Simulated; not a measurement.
# Cs4O8Re2V2, r2SCAN: a self-consistent calculation at fixed positions

Program: an electronic-structure code (development build), plane waves with its own PAW datasets. The cell is a known structure type with other elements put in, at an estimated volume. It was generated, and needn't be a real material.

## Input

Lengths are in Å, energies in eV and positions fractional. Keys for the starting density, mixing and convergence are left out.

```yaml
crystal:
  lattice:
    - [6.133649, 0.0, 0.0]
    - [3.066824, -6.141686, 0.0]
    - [0.0, 0.0, -8.193269]
  atoms:
    - { symbol: Cs, position: [0.3936, 0.2128, 0.0489] }
    - { symbol: Cs, position: [0.6064, 0.7872, 0.5489] }
    - { symbol: O, position: [0.3626, 0.2748, 0.4132] }
    - { symbol: O, position: [0.6374, 0.7252, 0.9132] }
    - { symbol: O, position: [0.1024, 0.323, 0.7118] }
    - { symbol: O, position: [0.8976, 0.677, 0.2118] }
    - { symbol: O, position: [0.5746, 0.323, 0.7118] }
    - { symbol: O, position: [0.4254, 0.677, 0.2118] }
    - { symbol: Re, position: [0.8011, 0.3978, 0.8191] }
    - { symbol: Re, position: [0.1989, 0.6022, 0.3191] }
    - { symbol: Cs, position: [0.9317, 0.1366, 0.4074] }
    - { symbol: Cs, position: [0.0683, 0.8634, 0.9074] }
    - { symbol: O, position: [0.1617, 0.6766, 0.5609] }
    - { symbol: O, position: [0.8383, 0.3234, 0.0609] }
    - { symbol: V, position: [0.302, 0.396, 0.6059] }
    - { symbol: V, position: [0.698, 0.604, 0.1059] }
kpoints:
  mp_grid: { grid: [4, 3, 3], shift: [0.5, 0.5, 0.5] }
magnetization:
  spin_polarized: false
scf:
  occupations: { method: fermi_dirac }
  lower_state_search: "off"
hamiltonian:
  pseudopotentials: { kind: paw }
  xc: r2scan
basis:
  ecutwfc: 500
```

## Result

- Free energy: -54890.5912 eV per cell, -3430.6620 eV per atom (its zero depends on the PAW datasets)
- Energy extrapolated to zero smearing: -54890.4156 eV per cell
- Valence electrons: 140
- k-points at the start of the run: 12
- Spin: not polarised

Electrons near each atom are the smooth valence density's integral over a sphere (radii in Å: Cs 1.40, O 0.95, Re 1.40, V 1.40). The spheres may overlap, only waves up to 11 Å⁻¹ are summed, and the values aren't ionic charges.

| Atom | Electrons |
|---|---|
| Cs 1 | 6.71 |
| Cs 2 | 6.71 |
| O 3 | 5.73 |
| O 4 | 5.73 |
| O 5 | 5.82 |
| O 6 | 5.82 |
| O 7 | 5.82 |
| O 8 | 5.82 |
| Re 9 | 14.17 |
| Re 10 | 14.17 |
| Cs 11 | 6.71 |
| Cs 12 | 6.71 |
| O 13 | 5.77 |
| O 14 | 5.77 |
| V 15 | 14.57 |
| V 16 | 14.57 |

Long-wave Fourier components of the smooth valence density, as its integral over the cell times exp(-iG·r), in electrons:

| h k l | d, Å | Re | Im |
|---|---|---|---|
| 0 1 0 | 6.142 | -43.4 | 0.00 |
| 1 0 0 | 5.487 | -0.19 | 0.00 |
| 1 1 0 | 5.487 | -0.19 | 0.00 |
| 0 1 1 | 4.914 | 22.3 | 5.68 |
| 0 1 -1 | 4.914 | -22.3 | 5.68 |
| 1 0 1 | 4.559 | -6.26 | 30.3 |
| 1 0 -1 | 4.559 | 6.26 | 30.3 |
| 1 1 1 | 4.559 | 6.26 | -30.3 |
| 1 1 -1 | 4.559 | -6.26 | -30.3 |
| 0 0 2 | 4.097 | -3.63 | -7.27 |
| 0 1 2 | 3.408 | 13.6 | 11.9 |
| 0 1 -2 | 3.408 | 13.6 | -11.9 |
| 1 2 0 | 3.405 | 5.39 | 0.00 |
| 1 -1 0 | 3.405 | 5.38 | 0.00 |

This state isn't known to be the ground state.
